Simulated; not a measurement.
# Zr3GeO8, PBE: a self-consistent calculation at fixed positions

Program: an electronic-structure code (development build), plane waves with its own PAW datasets. The cell is strained, with displaced atoms. It was generated, and needn't be a real material.

## Input

Lengths are in Å, energies in eV and positions fractional. Keys for the starting density, mixing and convergence are left out.

```yaml
crystal:
  lattice:
    - [0.005392, 5.088498, -0.011198]
    - [5.106242, 0.005392, 0.008961]
    - [2.546461, 2.558637, -5.323339]
  atoms:
    - { symbol: Zr, position: [0.497527, 0.492517, 0.990353] }
    - { symbol: Zr, position: [0.722084, 0.228062, 0.528515] }
    - { symbol: Zr, position: [0.249085, 0.762524, 0.490406] }
    - { symbol: Ge, position: [0.033275, 0.034304, 0.980145] }
    - { symbol: O, position: [0.53326, 0.528988, 0.33322] }
    - { symbol: O, position: [0.478727, 0.860217, 0.6766] }
    - { symbol: O, position: [0.12977, 0.129701, 0.332251] }
    - { symbol: O, position: [0.880726, 0.446768, 0.683604] }
    - { symbol: O, position: [0.302753, 0.300526, 0.821421] }
    - { symbol: O, position: [0.694591, 0.106269, 0.183744] }
    - { symbol: O, position: [0.877943, 0.894117, 0.82043] }
    - { symbol: O, position: [0.13404, 0.704173, 0.185043] }
kpoints:
  mp_grid: { grid: [4, 4, 4], shift: [0.5, 0.0, 0.0] }
magnetization:
  spin_polarized: false
scf:
  occupations: { method: fermi_dirac }
  lower_state_search: "off"
hamiltonian:
  pseudopotentials: { kind: paw }
  xc: pbe
basis:
  ecutwfc: 420
```

## Result

- Free energy: -21400.2055 eV per cell, -1783.3505 eV per atom (its zero depends on the PAW datasets)
- Energy extrapolated to zero smearing: -21400.2055 eV per cell
- Valence electrons: 98
- k-points at the start of the run: 32
- Spin: not polarised

Electrons near each atom are the smooth valence density's integral over a sphere (radii in Å: Zr 1.40, Ge 1.40, O 0.95). The spheres may overlap, only waves up to 11 Å⁻¹ are summed, and the values aren't ionic charges.

| Atom | Electrons |
|---|---|
| Zr 1 | 9.87 |
| Zr 2 | 10.39 |
| Zr 3 | 10.30 |
| Ge 4 | 14.76 |
| O 5 | 5.75 |
| O 6 | 5.85 |
| O 7 | 5.79 |
| O 8 | 5.78 |
| O 9 | 5.95 |
| O 10 | 5.71 |
| O 11 | 5.70 |
| O 12 | 5.67 |

Long-wave Fourier components of the smooth valence density, as the integral over the cell of the density times exp(-iG·r), in electrons:

| h k l | d, Å | Re | Im |
|---|---|---|---|
| 0 0 1 | 5.322 | 1.79 | 3.23 |
| 0 1 0 | 4.610 | 6.64 | -3.25 |
| 1 0 1 | 4.599 | 2.60 | -0.98 |
| 0 1 1 | 4.598 | 5.49 | -1.98 |
| 1 0 0 | 4.583 | 2.36 | -2.69 |
| 1 1 1 | 3.608 | 6.00 | -4.00 |
| 1 -1 0 | 3.600 | 6.33 | 1.15 |
| 1 -1 1 | 2.990 | 24.8 | 1.92 |
| 1 1 2 | 2.987 | 26.5 | -0.60 |
| 1 1 0 | 2.986 | 25.9 | -0.96 |
| 1 -1 -1 | 2.974 | 27.0 | -1.15 |
| 0 1 -1 | 2.919 | 4.69 | -2.77 |
| 1 0 2 | 2.917 | 9.84 | -0.58 |
| 0 1 2 | 2.909 | 7.22 | -0.88 |

This state isn't known to be the ground state.
